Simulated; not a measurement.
# AsLaS4Zn, a composed functional: a self-consistent calculation at fixed positions

Program: an electronic-structure code (development build), plane waves with its own PAW datasets. The cell is a known structure type with other elements put in, then strained and with its atoms displaced. It was generated, and needn't be a real material.

## Input

Lengths are in Å, energies in eV and positions fractional. Keys for the starting density, mixing and convergence are left out.

```yaml
crystal:
  lattice:
    - [0.046134, 6.149538, 0.094686]
    - [6.096657, 0.046134, 0.006556]
    - [3.066303, 3.024288, -4.806079]
  atoms:
    - { symbol: As, position: [0.745325, 0.242337, 0.501902] }
    - { symbol: La, position: [0.501377, 0.499565, 0.003569] }
    - { symbol: S, position: [0.418149, 0.930145, 0.72895] }
    - { symbol: S, position: [0.076121, 0.139037, 0.266458] }
    - { symbol: S, position: [0.851476, 0.346026, 0.734467] }
    - { symbol: S, position: [0.659245, 0.584696, 0.267625] }
    - { symbol: Zn, position: [0.993162, 0.992905, 0.008404] }
kpoints:
  mp_grid: { grid: [4, 4, 4], shift: [0.0, 0.5, 0.5] }
magnetization:
  spin_polarized: false
scf:
  occupations: { method: fermi_dirac, width: 0.091 }
  lower_state_search: "off"
hamiltonian:
  pseudopotentials: { kind: paw }
  xc: { exchange: { b88: 0.55, rpbe: 0.45 }, correlation: pbe }
basis:
  ecutwfc: 420
```

## Result

- Free energy: -18084.0865 eV per cell, -2583.4409 eV per atom (its zero depends on the PAW datasets)
- Energy extrapolated to zero smearing: -18084.0710 eV per cell
- Valence electrons: 62
- k-points at the start of the run: 32
- Spin: not polarised

Electrons near each atom are the smooth valence density's integral over a sphere (radii in Å: As 1.40, La 1.40, S 1.32, Zn 1.40). The spheres may overlap, only waves up to 11 Å⁻¹ are summed, and the values aren't ionic charges.

| Atom | Electrons |
|---|---|
| As 1 | 14.69 |
| La 2 | 8.47 |
| S 3 | 5.57 |
| S 4 | 5.49 |
| S 5 | 5.52 |
| S 6 | 5.58 |
| Zn 7 | 11.03 |

Long-wave Fourier components of the smooth valence density, as its integral over the cell times exp(-iG·r), in electrons:

| h k l | d, Å | Re | Im |
|---|---|---|---|
| 1 0 0 | 5.267 | 2.80 | 16.4 |
| 0 1 0 | 5.167 | 4.01 | -15.2 |
| 0 1 1 | 5.159 | 2.90 | 15.4 |
| 1 0 1 | 5.123 | 3.51 | -15.6 |
| 0 0 1 | 4.855 | 2.88 | -0.54 |
| 1 1 1 | 4.361 | 3.43 | -1.04 |
| 1 -1 0 | 4.296 | 3.41 | -0.31 |
| 1 1 0 | 3.282 | 23.9 | -10.0 |
| 1 -1 -1 | 3.250 | 23.9 | 12.0 |
| 1 1 2 | 3.208 | 23.6 | 11.5 |
| 1 -1 1 | 3.186 | 23.4 | -12.1 |
| 2 0 1 | 3.073 | 13.0 | 0.69 |
| 0 2 1 | 3.048 | 12.8 | 1.01 |
| 1 0 -1 | 2.901 | 4.58 | -7.47 |

This state isn't known to be the ground state.
